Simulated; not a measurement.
# TeLi2, r2SCAN: a self-consistent calculation at fixed positions

Program: an electronic-structure code (development build), plane waves with its own PAW datasets. The cell is strained, with displaced atoms. It was generated, and needn't be a real material.

## Input

Lengths are in Å, energies in eV and positions fractional. Keys for the starting density, mixing and convergence are left out.

```yaml
crystal:
  lattice:
    - [0.055232, 3.229741, 3.20791]
    - [3.287768, 0.012073, 3.251069]
    - [3.32427, 3.309403, -0.024429]
  atoms:
    - { symbol: Te, position: [0.012229, 0.976883, 0.060979] }
    - { symbol: Li, position: [0.259082, 0.197529, 0.304668] }
    - { symbol: Li, position: [0.775022, 0.771194, 0.7097] }
kpoints:
  mp_grid: { grid: [5, 5, 5], shift: [0.0, 0.5, 0.0] }
magnetization:
  spin_polarized: false
scf:
  occupations: { method: fermi_dirac }
  lower_state_search: "off"
hamiltonian:
  pseudopotentials: { kind: paw }
  xc: r2scan
basis:
  ecutwfc: 500
```

## Result

- Free energy: -7408.4696 eV per cell, -2469.4899 eV per atom (its zero depends on the PAW datasets)
- Energy extrapolated to zero smearing: -7408.4696 eV per cell
- Valence electrons: 22
- k-points at the start of the run: 63
- Spin: not polarised

Electrons near each atom are the smooth valence density's integral over a sphere (radii in Å: Te 1.40, Li 1.40). The spheres may overlap, only waves up to 11 Å⁻¹ are summed, and the values aren't ionic charges.

| Atom | Electrons |
|---|---|
| Te 1 | 14.28 |
| Li 2 | 2.61 |
| Li 3 | 2.67 |

Long-wave Fourier components of the smooth valence density, as the integral over the cell of the density times exp(-iG·r), in electrons:

| h k l | d, Å | Re | Im |
|---|---|---|---|
| 0 0 1 | 3.819 | 9.34 | -4.24 |
| 1 1 1 | 3.781 | 10.8 | -3.52 |
| 0 1 0 | 3.764 | 12.1 | 1.72 |
| 1 0 0 | 3.697 | 11.3 | -0.87 |
| 0 1 1 | 3.277 | 6.09 | -2.62 |
| 1 0 1 | 3.262 | 5.44 | -3.96 |
| 1 1 0 | 3.241 | 6.42 | 0.73 |
| 1 1 2 | 2.345 | 8.56 | -4.92 |
| 0 1 -1 | 2.324 | 8.91 | 4.00 |
| 1 2 1 | 2.312 | 10.2 | -1.06 |
| 1 0 -1 | 2.297 | 9.69 | 1.94 |
| 1 -1 0 | 2.280 | 9.93 | -2.19 |
| 2 1 1 | 2.276 | 9.59 | -3.17 |
| 1 0 2 | 1.992 | 5.40 | -4.67 |

This state isn't known to be the ground state.
